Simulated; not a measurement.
# F6CdPd, PBEsol with spin-orbit coupling: a self-consistent calculation at fixed positions

Program: an electronic-structure code (development build), plane waves with its own PAW datasets. The cell is strained, with displaced atoms. It was generated, and needn't be a real material.

## Input

Lengths are in Å, energies in eV and positions fractional. Keys for the starting density, mixing and convergence are left out.

```yaml
crystal:
  lattice:
    - [5.235131, 0.012034, -0.013678]
    - [-2.607144, 4.480568, -0.014152]
    - [-2.627007, 1.466625, 4.967077]
  atoms:
    - { symbol: F, position: [0.231663, 0.057314, 0.786984] }
    - { symbol: F, position: [0.914004, 0.40461, 0.782172] }
    - { symbol: F, position: [0.551648, 0.7801, 0.714836] }
    - { symbol: F, position: [0.723763, 0.915978, 0.265895] }
    - { symbol: F, position: [0.046566, 0.554626, 0.294355] }
    - { symbol: F, position: [0.392161, 0.283315, 0.201262] }
    - { symbol: Cd, position: [0.469648, 0.52915, 0.490914] }
    - { symbol: Pd, position: [0.936123, 0.005941, 0.921069] }
kpoints:
  mp_grid: { grid: [4, 4, 4], shift: [0.5, 0.5, 0.0] }
magnetization:
  noncollinear: true
  spin_orbit: true
scf:
  occupations: { method: fermi_dirac }
hamiltonian:
  pseudopotentials: { kind: paw_fr }
  xc: pbesol
basis:
  ecutwfc: 420
```

## Result

- Free energy: -19890.5250 eV per cell, -2486.3156 eV per atom (its zero depends on the PAW datasets)
- Energy extrapolated to zero smearing: -19890.4949 eV per cell
- Valence electrons: 80
- k-points at the start of the run: 32
- Spin: spinor wavefunctions, with every site's spin moment under 0.01 μB

Electrons near each atom are the smooth valence density's integral over a sphere (radii in Å: F 0.96, Cd 1.40, Pd 1.40). The spheres may overlap, only waves up to 11 Å⁻¹ are summed, and the values aren't ionic charges.

| Atom | Electrons |
|---|---|
| F 1 | 6.63 |
| F 2 | 6.62 |
| F 3 | 6.71 |
| F 4 | 6.60 |
| F 5 | 6.60 |
| F 6 | 6.53 |
| Cd 7 | 18.91 |
| Pd 8 | 17.33 |

Long-wave Fourier components of the smooth valence density, as its integral over the cell times exp(-iG·r), in electrons:

| h k l | d, Å | Re | Im |
|---|---|---|---|
| 0 0 1 | 4.967 | -2.92 | 5.88 |
| 1 0 0 | 4.324 | -2.61 | 1.85 |
| 1 -1 -1 | 4.319 | 0.14 | -6.70 |
| 0 1 0 | 4.307 | -1.74 | 1.91 |
| 1 0 -1 | 3.887 | 26.3 | -1.75 |
| 1 -1 0 | 3.860 | 24.5 | 13.7 |
| 0 1 1 | 3.828 | 26.6 | 1.96 |
| 0 1 -1 | 2.879 | 23.6 | -16.0 |
| 1 -1 -2 | 2.873 | 21.7 | 0.89 |
| 1 0 1 | 2.865 | 20.3 | 9.62 |
| 2 -1 -1 | 2.618 | 7.74 | 5.09 |
| 1 1 0 | 2.602 | 6.48 | 1.25 |
| 1 -2 -1 | 2.592 | 5.26 | 2.77 |
| 1 0 -2 | 2.500 | -3.87 | -15.0 |

This state isn't known to be the ground state.
